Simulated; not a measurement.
# Fe4B2, a composed functional: a self-consistent calculation at fixed positions

Program: an electronic-structure code (development build), plane waves with its own PAW datasets. The cell is a known structure type with other elements put in, at an estimated volume. It was generated, and needn't be a real material.

## Input

Lengths are in Å, energies in eV and positions fractional. Keys for the starting density, mixing and convergence are left out.

```yaml
crystal:
  lattice:
    - [-2.55156169, 2.55156169, 2.17036447]
    - [2.55156169, -2.55156169, 2.17036447]
    - [2.55156169, 2.55156169, -2.17036447]
  atoms:
    - { symbol: Fe, position: [0.417, 0.417, 0.334] }
    - { symbol: Fe, position: [0.583, 0.917, 0.0] }
    - { symbol: Fe, position: [0.083, 0.083, 0.666] }
    - { symbol: Fe, position: [0.917, 0.583, 0.0] }
    - { symbol: B, position: [0.0, 0.5, 0.5] }
    - { symbol: B, position: [0.5, 0.0, 0.5] }
kpoints:
  mp_grid: { grid: [5, 5, 5], shift: [0.0, 0.0, 0.0] }
magnetization:
  spin_polarized: false
scf:
  occupations: { method: fermi_dirac }
  lower_state_search: "off"
hamiltonian:
  pseudopotentials: { kind: paw }
  xc:
    exchange: { pbe: { weight: 1.0, kappa: 1.122, mu: 0.1277 } }
    correlation: pbesol
basis:
  ecutwfc: 420
```

## Result

- Free energy: -18113.4880 eV per cell, -3018.9147 eV per atom (its zero depends on the PAW datasets)
- Energy extrapolated to zero smearing: -18113.2940 eV per cell
- Valence electrons: 70
- k-points at the start of the run: 18
- Spin: not polarised

Electrons near each atom are the smooth valence density's integral over a sphere (radii in Å: Fe 1.40, B 1.15). The spheres may overlap, only waves up to 11 Å⁻¹ are summed, and the values aren't ionic charges.

| Atom | Electrons |
|---|---|
| Fe 1 | 16.25 |
| Fe 2 | 16.25 |
| Fe 3 | 16.25 |
| Fe 4 | 16.25 |
| B 5 | 3.06 |
| B 6 | 3.06 |

Long-wave Fourier components of the smooth valence density, as its integral over the cell times exp(-iG·r), in electrons:

| h k l | d, Å | Re | Im |
|---|---|---|---|
| 0 0 1 | 3.608 | 9.03 | 0.00 |
| 1 -1 0 | 3.608 | 9.03 | 0.00 |
| 1 -1 1 | 2.552 | -18.8 | 0.00 |
| 1 -1 -1 | 2.552 | -18.8 | 0.00 |
| 1 1 -1 | 2.170 | -34.7 | 0.00 |
| 0 1 1 | 2.020 | 0.00 | 25.2 |
| 0 1 -2 | 2.020 | 0.00 | 25.2 |
| 1 0 1 | 2.020 | 0.00 | 25.2 |
| 1 0 -2 | 2.020 | 0.00 | 25.2 |
| 1 -2 0 | 2.020 | 0.00 | 25.2 |
| 1 -2 1 | 2.020 | 0.00 | 25.2 |
| 2 -1 0 | 2.020 | 0.00 | -25.2 |
| 2 -1 -1 | 2.020 | 0.00 | -25.2 |
| 0 2 -1 | 1.860 | -8.35 | 0.00 |

This state isn't known to be the ground state.
